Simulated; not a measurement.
# HfCoSc2Au2, r2SCAN: a self-consistent calculation at fixed positions

Program: an electronic-structure code (development build), plane waves with its own PAW datasets. The cell is a stack of two films. It was generated, and needn't be a real material.

## Input

Lengths are in Å, energies in eV and positions fractional. Keys for the starting density, mixing and convergence are left out.

```yaml
crystal:
  lattice:
    - [3.228421, 0.018414, -0.016697]
    - [-0.018414, -3.265186, 0.018505]
    - [-0.054709, -0.060634, 10.731464]
  atoms:
    - { symbol: Hf, position: [0.504406, 0.812612, 0.201198] }
    - { symbol: Co, position: [0.985283, 0.312739, 0.069643] }
    - { symbol: Sc, position: [0.184225, 0.77289, 0.545708] }
    - { symbol: Sc, position: [0.145102, 0.753862, 0.880704] }
    - { symbol: Au, position: [0.669164, 0.348913, 0.381752] }
    - { symbol: Au, position: [0.694097, 0.319619, 0.732196] }
kpoints:
  mp_grid: { grid: [6, 6, 2], shift: [0.5, 0.5, 0.5] }
magnetization:
  spin_polarized: true
scf:
  occupations: { method: fermi_dirac }
hamiltonian:
  pseudopotentials: { kind: paw }
  xc: r2scan
basis:
  ecutwfc: 500
```

## Result

- Free energy: -51474.8581 eV per cell, -8579.1430 eV per atom (its zero depends on the PAW datasets)
- Energy extrapolated to zero smearing: -51474.8008 eV per cell
- Valence electrons: 103
- k-points at the start of the run: 36
- Spin: collinear
- Total spin moment of the cell: about 0.9 μB

Electrons near each atom are the smooth valence density's integral over a sphere (radii in Å: Hf 1.40, Co 1.39, Sc 1.40, Au 1.40). The spheres may overlap, only waves up to 11 Å⁻¹ are summed, and the values aren't ionic charges. The spin moments are the program's own, from other spheres that don't overlap.

| Atom | Electrons | Spin moment, μB |
|---|---|---|
| Hf 1 | 24.13 | -0.09 |
| Co 2 | 16.64 | 1.31 |
| Sc 3 | 9.49 | 0.03 |
| Sc 4 | 9.64 | -0.09 |
| Au 5 | 18.14 | -0.01 |
| Au 6 | 18.04 | 0.00 |

Long-wave Fourier components of the smooth valence density, as its integral over the cell times exp(-iG·r), in electrons:

| h k l | d, Å | Re | Im |
|---|---|---|---|
| 0 0 1 | 10.730 | 4.75 | -15.0 |
| 0 0 2 | 5.365 | -14.8 | -8.17 |
| 0 0 3 | 3.577 | -8.44 | -13.9 |
| 0 1 0 | 3.265 | -9.68 | -3.54 |
| 1 0 0 | 3.228 | -8.74 | 13.0 |
| 0 1 1 | 3.133 | 11.3 | -3.11 |
| 0 1 -1 | 3.114 | -6.06 | 5.63 |
| 1 0 -1 | 3.100 | 9.52 | -20.7 |
| 1 0 1 | 3.083 | 13.4 | 8.83 |
| 0 1 2 | 2.803 | 0.77 | -11.2 |
| 1 0 -2 | 2.779 | 30.9 | -11.7 |
| 0 1 -2 | 2.775 | -7.58 | 0.27 |
| 1 0 2 | 2.754 | 22.1 | -15.5 |
| 0 0 4 | 2.683 | -0.89 | 5.40 |

This state isn't known to be the ground state.
